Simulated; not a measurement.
# Te6Cr2Ge2, PBE with spin-orbit coupling: a self-consistent calculation at fixed positions

Program: an electronic-structure code (development build), plane waves with its own PAW datasets. The cell is a crystal's, with a point defect. It was generated, and needn't be a real material.

## Input

Lengths are in Å, energies in eV and positions fractional. Keys for the starting density, mixing and convergence are left out.

```yaml
crystal:
  lattice:
    - [6.649685, -0.003608, -0.07087]
    - [-3.327967, 5.754013, 0.003859]
    - [-3.396812, 1.882716, 6.710609]
  atoms:
    - { symbol: Te, position: [0.893022, 0.68414, 0.750896] }
    - { symbol: Te, position: [0.270281, 0.483369, 0.753563] }
    - { symbol: Te, position: [0.555324, 0.038753, 0.765732] }
    - { symbol: Te, position: [0.084648, 0.296397, 0.241029] }
    - { symbol: Te, position: [0.745603, 0.545206, 0.263216] }
    - { symbol: Cr, position: [0.450811, 0.882675, 0.284397] }
    - { symbol: Cr, position: [0.327884, 0.658123, 0.003511] }
    - { symbol: Te, position: [0.654878, 0.30122, 0.020212] }
    - { symbol: Ge, position: [0.049504, 0.973512, 0.139114] }
    - { symbol: Ge, position: [0.943079, 0.073509, 0.823271] }
kpoints:
  mp_grid: { grid: [4, 3, 3], shift: [0.5, 0.0, 0.5] }
magnetization:
  noncollinear: true
  spin_orbit: true
scf:
  occupations: { method: fermi_dirac }
hamiltonian:
  pseudopotentials: { kind: paw_fr }
  xc: pbe
basis:
  ecutwfc: 420
```

## Result

- Free energy: -57233.4558 eV per cell, -5723.3456 eV per atom (its zero depends on the PAW datasets)
- Energy extrapolated to zero smearing: -57233.2723 eV per cell
- Valence electrons: 152
- k-points at the start of the run: 18
- Spin: spinor wavefunctions, with every site's spin moment under 0.01 μB

Electrons near each atom are the smooth valence density's integral over a sphere (radii in Å: Te 1.40, Cr 1.40, Ge 1.40). The spheres may overlap, only waves up to 11 Å⁻¹ are summed, and the values aren't ionic charges.

| Atom | Electrons |
|---|---|
| Te 1 | 14.15 |
| Te 2 | 14.27 |
| Te 3 | 14.33 |
| Te 4 | 14.30 |
| Te 5 | 14.18 |
| Cr 6 | 12.87 |
| Cr 7 | 13.47 |
| Te 8 | 14.33 |
| Ge 9 | 13.41 |
| Ge 10 | 13.59 |

Long-wave Fourier components of the smooth valence density, as the integral over the cell of the density times exp(-iG·r), in electrons:

| h k l | d, Å | Re | Im |
|---|---|---|---|
| 0 0 1 | 6.684 | 39.3 | 1.24 |
| 1 -1 -1 | 5.555 | 7.50 | 4.57 |
| 0 1 0 | 5.545 | -1.06 | 1.03 |
| 1 0 0 | 5.495 | 5.65 | 3.01 |
| 1 0 -1 | 5.042 | 3.68 | -0.09 |
| 1 -1 0 | 4.966 | -5.07 | 9.95 |
| 0 1 1 | 4.966 | -1.55 | -2.93 |
| 1 -1 -2 | 3.806 | 2.91 | -1.18 |
| 0 1 -1 | 3.800 | 4.12 | -7.28 |
| 1 0 1 | 3.736 | -0.95 | -1.64 |
| 0 0 2 | 3.342 | -47.9 | 2.10 |
| 1 0 -2 | 3.328 | -9.14 | 2.82 |
| 2 -1 -1 | 3.324 | 15.5 | 1.84 |
| 1 -2 -1 | 3.324 | 13.3 | 2.23 |

A later search on this cell and these settings reached a state 223 meV per atom lower, so the state above isn't the ground state.
